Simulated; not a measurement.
# Fe6Ga6Sc, PBE: a self-consistent calculation at fixed positions

Program: an electronic-structure code (development build), plane waves with its own PAW datasets. The cell is strained, with displaced atoms. It was generated, and needn't be a real material.

## Input

Lengths are in Å, energies in eV and positions fractional. Keys for the starting density, mixing and convergence are left out.

```yaml
crystal:
  lattice:
    - [0.000647, 0.00263, 4.941806]
    - [4.152279, -4.247524, 2.469187]
    - [4.153586, 4.249437, -2.468097]
  atoms:
    - { symbol: Fe, position: [0.494538, 0.796632, 0.772234] }
    - { symbol: Fe, position: [0.429353, 0.240179, 0.214355] }
    - { symbol: Ga, position: [0.275343, 0.19165, 0.833966] }
    - { symbol: Ga, position: [0.67591, 0.816233, 0.169555] }
    - { symbol: Ga, position: [0.977396, 0.363037, 0.303512] }
    - { symbol: Ga, position: [0.973655, 0.680653, 0.664328] }
    - { symbol: Sc, position: [0.992803, 0.986455, 0.000144] }
    - { symbol: Ga, position: [0.324925, 0.614597, 0.348828] }
    - { symbol: Ga, position: [0.665078, 0.338429, 0.682493] }
    - { symbol: Fe, position: [0.520532, 0.006029, 0.490618] }
    - { symbol: Fe, position: [0.046301, 0.994921, 0.495071] }
    - { symbol: Fe, position: [0.560801, 0.519968, 0.046529] }
    - { symbol: Fe, position: [0.993337, 0.495536, 0.975045] }
kpoints:
  mp_grid: { grid: [4, 3, 3], shift: [0.0, 0.0, 0.0] }
magnetization:
  spin_polarized: false
scf:
  occupations: { method: fermi_dirac }
  lower_state_search: "off"
hamiltonian:
  pseudopotentials: { kind: paw }
  xc: pbe
basis:
  ecutwfc: 420
```

## Result

- Free energy: -51715.8357 eV per cell, -3978.1412 eV per atom (its zero depends on the PAW datasets)
- Energy extrapolated to zero smearing: -51715.4997 eV per cell
- Valence electrons: 185
- k-points at the start of the run: 19
- Spin: not polarised

Electrons near each atom are the smooth valence density's integral over a sphere (radii in Å: Fe 1.40, Ga 1.40, Sc 1.40). The spheres may overlap, only waves up to 11 Å⁻¹ are summed, and the values aren't ionic charges.

| Atom | Electrons |
|---|---|
| Fe 1 | 16.10 |
| Fe 2 | 16.23 |
| Ga 3 | 12.64 |
| Ga 4 | 12.72 |
| Ga 5 | 12.63 |
| Ga 6 | 12.26 |
| Sc 7 | 9.58 |
| Ga 8 | 12.37 |
| Ga 9 | 12.32 |
| Fe 10 | 16.01 |
| Fe 11 | 15.98 |
| Fe 12 | 16.42 |
| Fe 13 | 16.49 |

Long-wave Fourier components of the smooth valence density, as its integral over the cell times exp(-iG·r), in electrons:

| h k l | d, Å | Re | Im |
|---|---|---|---|
| 0 0 1 | 5.942 | 4.00 | -3.03 |
| 0 1 0 | 5.939 | -4.05 | 0.82 |
| 1 0 0 | 4.274 | -12.7 | -0.45 |
| 1 1 -1 | 4.270 | -22.7 | -9.24 |
| 0 1 -1 | 4.250 | -18.4 | -9.31 |
| 1 1 0 | 4.247 | -16.2 | -8.11 |
| 1 0 -1 | 4.247 | 0.83 | 0.74 |
| 0 1 1 | 4.153 | -38.5 | 5.07 |
| 1 0 1 | 3.006 | -4.25 | 9.96 |
| 1 -1 0 | 3.005 | 3.99 | -5.30 |
| 1 1 -2 | 3.003 | 4.36 | 4.21 |
| 1 2 -1 | 3.002 | -5.84 | 7.52 |
| 1 1 1 | 2.979 | -0.51 | -8.01 |
| 1 -1 -1 | 2.978 | 4.10 | 8.80 |

This state isn't known to be the ground state.
